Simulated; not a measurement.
# Ti4O6, r2SCAN: a self-consistent calculation at fixed positions

Program: an electronic-structure code (development build), plane waves with its own PAW datasets. The cell is strained, with displaced atoms. It was generated, and needn't be a real material.

## Input

Lengths are in Å, energies in eV and positions fractional. Keys for the starting density, mixing and convergence are left out.

```yaml
crystal:
  lattice:
    - [5.42166904, 0.00901419, 0.02430947]
    - [2.97387851, 4.55422798, 0.02019315]
    - [2.98803488, 1.62019134, 4.25276251]
  atoms:
    - { symbol: Ti, position: [0.11035208, 0.08063391, 0.11343027], spin: 1.0 }
    - { symbol: Ti, position: [0.39924605, 0.39662096, 0.39635597], spin: 1.0 }
    - { symbol: Ti, position: [0.90068811, 0.89692604, 0.90580026], spin: 1.0 }
    - { symbol: Ti, position: [0.60640393, 0.60827694, 0.59017928], spin: 1.0 }
    - { symbol: O, position: [0.71411275, 0.80085635, 0.23806552] }
    - { symbol: O, position: [0.23899997, 0.71068578, 0.79600389] }
    - { symbol: O, position: [0.80141379, 0.24904599, 0.69391703] }
    - { symbol: O, position: [0.30836274, 0.18966163, 0.74486956] }
    - { symbol: O, position: [0.74653304, 0.2990364, 0.20487373] }
    - { symbol: O, position: [0.20565945, 0.7497729, 0.29358788] }
kpoints:
  mp_grid: { grid: [4, 4, 4], shift: [0.0, 0.0, 0.0] }
magnetization:
  spin_polarized: true
scf:
  occupations: { method: fermi_dirac }
hamiltonian:
  pseudopotentials: { kind: paw }
  xc: r2scan
basis:
  ecutwfc: 500
```

## Result

- Free energy: -13412.5183 eV per cell, -1341.2518 eV per atom (its zero depends on the PAW datasets)
- Energy extrapolated to zero smearing: -13412.4971 eV per cell
- Valence electrons: 84
- k-points at the start of the run: 36
- Spin: collinear
- Total spin moment of the cell: about 0.0 μB

Electrons near each atom are the smooth valence density's integral over a sphere (radii in Å: Ti 1.40, O 0.95). The spheres may overlap, only waves up to 11 Å⁻¹ are summed, and the values aren't ionic charges. The spin moments are the program's own, from other spheres that don't overlap.

| Atom | Electrons | Spin moment, μB |
|---|---|---|
| Ti 1 | 15.49 | 0.05 |
| Ti 2 | 15.73 | -0.07 |
| Ti 3 | 16.33 | -0.05 |
| Ti 4 | 15.11 | 0.07 |
| O 5 | 6.60 | 0.00 |
| O 6 | 6.43 | 0.00 |
| O 7 | 6.32 | 0.00 |
| O 8 | 6.32 | 0.00 |
| O 9 | 6.36 | 0.00 |
| O 10 | 6.60 | 0.00 |

Long-wave Fourier components of the smooth valence density, as its integral over the cell times exp(-iG·r), in electrons:

| h k l | d, Å | Re | Im |
|---|---|---|---|
| 1 1 1 | 4.550 | 0.64 | 0.20 |
| 0 1 0 | 4.249 | 1.65 | 1.41 |
| 0 0 1 | 4.237 | -0.49 | -1.56 |
| 1 0 0 | 4.233 | 0.23 | -0.08 |
| 0 1 1 | 3.743 | 19.8 | 1.76 |
| 1 0 1 | 3.740 | 18.9 | -0.15 |
| 1 1 0 | 3.718 | 19.1 | 0.45 |
| 1 1 2 | 2.715 | -29.8 | 0.40 |
| 1 2 1 | 2.712 | -29.4 | -0.36 |
| 2 1 1 | 2.703 | -30.2 | 1.77 |
| 1 -1 0 | 2.581 | 16.9 | -2.47 |
| 0 1 -1 | 2.575 | 17.5 | 1.21 |
| 1 0 -1 | 2.569 | 17.2 | -0.27 |
| 1 2 2 | 2.334 | 0.20 | 0.69 |

This state isn't known to be the ground state.
